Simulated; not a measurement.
# Tl4Sm2, r2SCAN: a self-consistent calculation at fixed positions

Program: an electronic-structure code (development build), plane waves with its own PAW datasets. The cell is a known structure type with other elements put in, at an estimated volume. It was generated, and needn't be a real material.

## Input

Lengths are in Å, energies in eV and positions fractional. Keys for the starting density, mixing and convergence are left out.

```yaml
crystal:
  lattice:
    - [4.965719, 0.0, 0.0]
    - [-2.482859, 4.300441, 0.0]
    - [0.0, 0.0, 7.854416]
  atoms:
    - { symbol: Tl, position: [0.3333, 0.6667, 0.456] }
    - { symbol: Tl, position: [0.6666, 0.3333, 0.956] }
    - { symbol: Tl, position: [0.3333, 0.6667, 0.044] }
    - { symbol: Tl, position: [0.6667, 0.3334, 0.544] }
    - { symbol: Sm, position: [0.0, 0.0, 0.25] }
    - { symbol: Sm, position: [0.0, 0.0, 0.75] }
kpoints:
  mp_grid: { grid: [4, 4, 3], shift: [0.0, 0.0, 0.0] }
magnetization:
  spin_polarized: false
scf:
  occupations: { method: fermi_dirac }
  lower_state_search: standard
hamiltonian:
  pseudopotentials: { kind: paw }
  xc: r2scan
basis:
  ecutwfc: 500
```

## Result

- Free energy: -62342.9928 eV per cell, -10390.4988 eV per atom (its zero depends on the PAW datasets)
- Energy extrapolated to zero smearing: -62342.8683 eV per cell
- Valence electrons: 84
- k-points at the start of the run: 17
- Spin: not polarised

Electrons near each atom are the smooth valence density's integral over a sphere (radii in Å: Tl 1.40, Sm 1.40). The spheres may overlap, only waves up to 11 Å⁻¹ are summed, and the values aren't ionic charges.

| Atom | Electrons |
|---|---|
| Tl 1 | 11.44 |
| Tl 2 | 11.44 |
| Tl 3 | 11.44 |
| Tl 4 | 11.44 |
| Sm 5 | 13.69 |
| Sm 6 | 13.69 |

Long-wave Fourier components of the smooth valence density, as its integral over the cell times exp(-iG·r), in electrons:

| h k l | d, Å | Re | Im |
|---|---|---|---|
| 0 1 0 | 4.300 | 4.03 | 0.00 |
| 1 0 0 | 4.300 | 4.03 | 0.00 |
| 1 -1 0 | 4.300 | 4.02 | -0.01 |
| 0 0 2 | 3.927 | 8.56 | 0.00 |
| 0 1 1 | 3.772 | 8.16 | -0.01 |
| 0 1 -1 | 3.772 | -8.15 | -0.01 |
| 1 0 1 | 3.772 | -8.16 | -0.01 |
| 1 0 -1 | 3.772 | 8.15 | -0.01 |
| 1 -1 1 | 3.772 | 8.14 | 0.00 |
| 1 -1 -1 | 3.772 | -8.14 | 0.00 |
| 0 1 2 | 2.900 | -28.1 | 0.01 |
| 0 1 -2 | 2.900 | -28.1 | 0.00 |
| 1 0 2 | 2.900 | -28.1 | -0.01 |
| 1 0 -2 | 2.900 | -28.1 | 0.00 |

This state isn't known to be the ground state.
